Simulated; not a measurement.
# Si6Nd3Co6, r2SCAN: a self-consistent calculation at fixed positions

Program: an electronic-structure code (development build), plane waves with its own PAW datasets. The cell is a slab in vacuum. It was generated, and needn't be a real material.

## Input

Lengths are in Å, energies in eV and positions fractional. Keys for the starting density, mixing and convergence are left out.

```yaml
crystal:
  lattice:
    - [5.715264, 0.0, 0.0]
    - [-2.850855, 4.962691, 0.0]
    - [0.0, 0.0, 24.23741745]
  atoms:
    - { symbol: Si, position: [0.272019, 0.745664, 0.35520205] }
    - { symbol: Si, position: [0.733108, 0.758286, 0.46645571] }
    - { symbol: Si, position: [0.195148, 0.780751, 0.58965929] }
    - { symbol: Si, position: [0.511272, 0.235549, 0.35069743] }
    - { symbol: Si, position: [0.020617, 0.269038, 0.46664295] }
    - { symbol: Si, position: [0.458532, 0.224175, 0.59107099] }
    - { symbol: Nd, position: [0.856717, 0.979112, 0.35352343] }
    - { symbol: Nd, position: [0.339166, 0.014967, 0.47580379] }
    - { symbol: Nd, position: [0.874659, 0.012617, 0.58372871] }
    - { symbol: Co, position: [0.379685, 0.508266, 0.40902619] }
    - { symbol: Co, position: [0.846356, 0.51608, 0.52935453] }
    - { symbol: Co, position: [0.389457, 0.552939, 0.64573218] }
    - { symbol: Co, position: [0.883758, 0.503982, 0.40772268] }
    - { symbol: Co, position: [0.38879, 0.495335, 0.52973483] }
    - { symbol: Co, position: [0.856848, 0.482964, 0.64930257] }
kpoints:
  mp_grid: { grid: [4, 4, 1], shift: [0.5, 0.0, 0.0] }
magnetization:
  spin_polarized: false
scf:
  occupations: { method: fermi_dirac }
hamiltonian:
  pseudopotentials: { kind: paw }
  xc: r2scan
efield:
  axis: 3
  dipole_correction: true
basis:
  ecutwfc: 500
```

## Result

- Free energy: -56650.1686 eV per cell, -3776.6779 eV per atom (its zero depends on the PAW datasets)
- Energy extrapolated to zero smearing: -56649.4944 eV per cell
- Valence electrons: 168
- k-points at the start of the run: 8
- Spin: not polarised

Electrons near each atom are the smooth valence density's integral over a sphere (radii in Å: Si 1.40, Nd 1.40, Co 1.39). The spheres may overlap, only waves up to 11 Å⁻¹ are summed, and the values aren't ionic charges.

| Atom | Electrons |
|---|---|
| Si 1 | 3.48 |
| Si 2 | 3.68 |
| Si 3 | 3.71 |
| Si 4 | 3.27 |
| Si 5 | 3.62 |
| Si 6 | 3.70 |
| Nd 7 | 11.52 |
| Nd 8 | 11.55 |
| Nd 9 | 11.55 |
| Co 10 | 16.99 |
| Co 11 | 16.78 |
| Co 12 | 16.24 |
| Co 13 | 16.80 |
| Co 14 | 16.81 |
| Co 15 | 16.31 |

Long-wave Fourier components of the smooth valence density, as its integral over the cell times exp(-iG·r), in electrons:

| h k l | d, Å | Re | Im |
|---|---|---|---|
| 0 0 1 | 24.237 | -135 | 5.06 |
| 0 0 2 | 12.119 | 58.9 | -4.94 |
| 0 0 3 | 8.079 | 9.94 | -0.91 |
| 0 0 4 | 6.059 | -35.5 | 6.61 |
| 0 1 0 | 4.963 | -58.3 | 5.12 |
| 1 0 0 | 4.956 | 0.78 | 7.71 |
| 1 -1 0 | 4.950 | 8.08 | 1.38 |
| 0 1 1 | 4.862 | 45.9 | -19.6 |
| 0 1 -1 | 4.862 | 47.7 | 13.0 |
| 1 0 1 | 4.855 | -0.33 | -5.94 |
| 1 0 -1 | 4.855 | 1.26 | -2.18 |
| 1 -1 1 | 4.850 | -6.50 | -0.57 |
| 1 -1 -1 | 4.850 | -7.79 | 3.43 |
| 0 0 5 | 4.848 | 19.1 | -3.40 |

This state isn't known to be the ground state.
